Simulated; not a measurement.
# RuGa, a composed functional: a self-consistent calculation at fixed positions

Program: an electronic-structure code (development build), plane waves with its own PAW datasets. The cell is a known structure type with other elements put in, at an estimated volume. It was generated, and needn't be a real material.

## Input

Lengths are in Å, energies in eV and positions fractional. Keys for the starting density, mixing and convergence are left out.

```yaml
crystal:
  lattice:
    - [2.94702217, 0.0, 0.0]
    - [0.0, 2.94702217, 0.0]
    - [0.0, 0.0, 2.94702217]
  atoms:
    - { symbol: Ru, position: [0.5, 0.5, 0.5] }
    - { symbol: Ga, position: [0.0, 0.0, 0.0] }
kpoints:
  mp_grid: { grid: [6, 6, 6], shift: [0.0, 0.0, 0.0] }
magnetization:
  spin_polarized: false
scf:
  occupations: { method: cold, width: 0.061 }
  lower_state_search: "off"
hamiltonian:
  pseudopotentials: { kind: paw }
  xc: { exchange: { rpw86: 0.12, b88: 0.88 }, correlation: lyp }
basis:
  ecutwfc: 420
```

## Result

- Free energy: -9690.8521 eV per cell, -4845.4260 eV per atom (its zero depends on the PAW datasets)
- Energy extrapolated to zero smearing: -9690.8526 eV per cell
- Valence electrons: 29
- k-points at the start of the run: 20
- Spin: not polarised

Electrons near each atom are the smooth valence density's integral over a sphere (radii in Å: Ru 1.40, Ga 1.40). The spheres may overlap, only waves up to 11 Å⁻¹ are summed, and the values aren't ionic charges.

| Atom | Electrons |
|---|---|
| Ru 1 | 15.70 |
| Ga 2 | 12.72 |

Long-wave Fourier components of the smooth valence density, as its integral over the cell times exp(-iG·r), in electrons:

| h k l | d, Å | Re | Im |
|---|---|---|---|
| 0 0 1 | 2.947 | -0.56 | 0.00 |
| 0 1 0 | 2.947 | -0.56 | 0.00 |
| 1 0 0 | 2.947 | -0.56 | 0.00 |
| 0 1 1 | 2.084 | 13.3 | 0.00 |
| 0 1 -1 | 2.084 | 13.3 | 0.00 |
| 1 0 1 | 2.084 | 13.3 | 0.00 |
| 1 0 -1 | 2.084 | 13.3 | 0.00 |
| 1 1 0 | 2.084 | 13.3 | 0.00 |
| 1 -1 0 | 2.084 | 13.3 | 0.00 |
| 1 1 1 | 1.702 | 1.80 | 0.00 |
| 1 1 -1 | 1.702 | 1.80 | 0.00 |
| 1 -1 1 | 1.702 | 1.80 | 0.00 |
| 1 -1 -1 | 1.702 | 1.80 | 0.00 |
| 0 0 2 | 1.474 | 8.17 | 0.00 |

This state isn't known to be the ground state.
